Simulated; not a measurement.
# Li4O6Pr2, r2SCAN +U: a self-consistent calculation at fixed positions

Program: an electronic-structure code (development build), plane waves with its own PAW datasets. The cell is strained, with displaced atoms. It was generated, and needn't be a real material.

## Input

Lengths are in Å, energies in eV and positions fractional. Keys for the starting density, mixing and convergence are left out.

```yaml
crystal:
  lattice:
    - [-0.000592, 4.474601, -0.001178]
    - [4.778563, -2.237936, -0.034809]
    - [0.05168, 0.001849, -6.887844]
  atoms:
    - { symbol: Li, position: [0.717005, 0.389741, 0.2572] }
    - { symbol: Li, position: [0.694337, 0.354624, 0.727029] }
    - { symbol: Li, position: [0.349973, 0.736974, 0.239161] }
    - { symbol: Li, position: [0.365364, 0.725356, 0.728335] }
    - { symbol: O, position: [0.512084, 0.993955, 0.998943] }
    - { symbol: O, position: [0.489448, 0.983268, 0.496189] }
    - { symbol: O, position: [0.888826, 0.711309, 0.273929] }
    - { symbol: O, position: [0.804914, 0.686735, 0.758296] }
    - { symbol: O, position: [0.191976, 0.30586, 0.205197] }
    - { symbol: O, position: [0.172549, 0.310572, 0.742416] }
    - { symbol: Pr, position: [0.967797, 0.979299, 0.008361] }
    - { symbol: Pr, position: [0.99834, 0.009093, 0.497539] }
kpoints:
  mp_grid: { grid: [5, 4, 3], shift: [0.5, 0.0, 0.5] }
magnetization:
  spin_polarized: false
scf:
  occupations: { method: gaussian, width: 0.0726 }
hamiltonian:
  pseudopotentials: { kind: paw }
  xc: r2scan
  hubbard:
    projectors: all-electron-ortho-atomic
    sites: [{ species: Pr, l: f, u: 6.2, j: 0.6 }]
basis:
  ecutwfc: 500
```

## Result

- Free energy: -18135.5627 eV per cell, -1511.2969 eV per atom (its zero depends on the PAW datasets)
- Energy extrapolated to zero smearing: -18135.5536 eV per cell
- Valence electrons: 74
- k-points at the start of the run: 31
- Spin: not polarised

Electrons near each atom are the smooth valence density's integral over a sphere (radii in Å: Li 1.40, O 0.95, Pr 1.40). The spheres may overlap, only waves up to 11 Å⁻¹ are summed, and the values aren't ionic charges.

| Atom | Electrons |
|---|---|
| Li 1 | 4.25 |
| Li 2 | 3.91 |
| Li 3 | 3.26 |
| Li 4 | 3.28 |
| O 5 | 5.71 |
| O 6 | 5.71 |
| O 7 | 5.85 |
| O 8 | 5.75 |
| O 9 | 5.70 |
| O 10 | 5.66 |
| Pr 11 | 10.70 |
| Pr 12 | 10.60 |

Eigenvalues of the Hubbard occupation matrices (for one spin):

- Pr 11 4f: 0.00 0.02 0.03 0.04 0.05 0.12 0.69
- Pr 12 4f: 0.00 0.02 0.03 0.03 0.04 0.10 0.75

Long-wave Fourier components of the smooth valence density, as its integral over the cell times exp(-iG·r), in electrons:

| h k l | d, Å | Re | Im |
|---|---|---|---|
| 0 0 1 | 6.887 | 0.13 | -0.53 |
| 0 1 0 | 4.778 | 17.3 | 2.86 |
| 1 -1 0 | 4.053 | 13.5 | 0.42 |
| 1 0 0 | 4.052 | 11.1 | 1.19 |
| 0 1 1 | 3.953 | 0.62 | -1.89 |
| 0 1 -1 | 3.899 | -0.84 | 0.95 |
| 1 0 1 | 3.503 | -1.66 | -1.86 |
| 1 -1 -1 | 3.502 | 3.08 | 0.96 |
| 1 -1 1 | 3.484 | -1.01 | 2.73 |
| 1 0 -1 | 3.482 | 1.57 | 2.64 |
| 0 0 2 | 3.444 | -3.83 | -2.54 |
| 0 1 2 | 2.814 | 23.3 | 0.03 |
| 0 1 -2 | 2.774 | 30.5 | -1.23 |
| 1 0 2 | 2.633 | -7.93 | 0.92 |

This state isn't known to be the ground state.
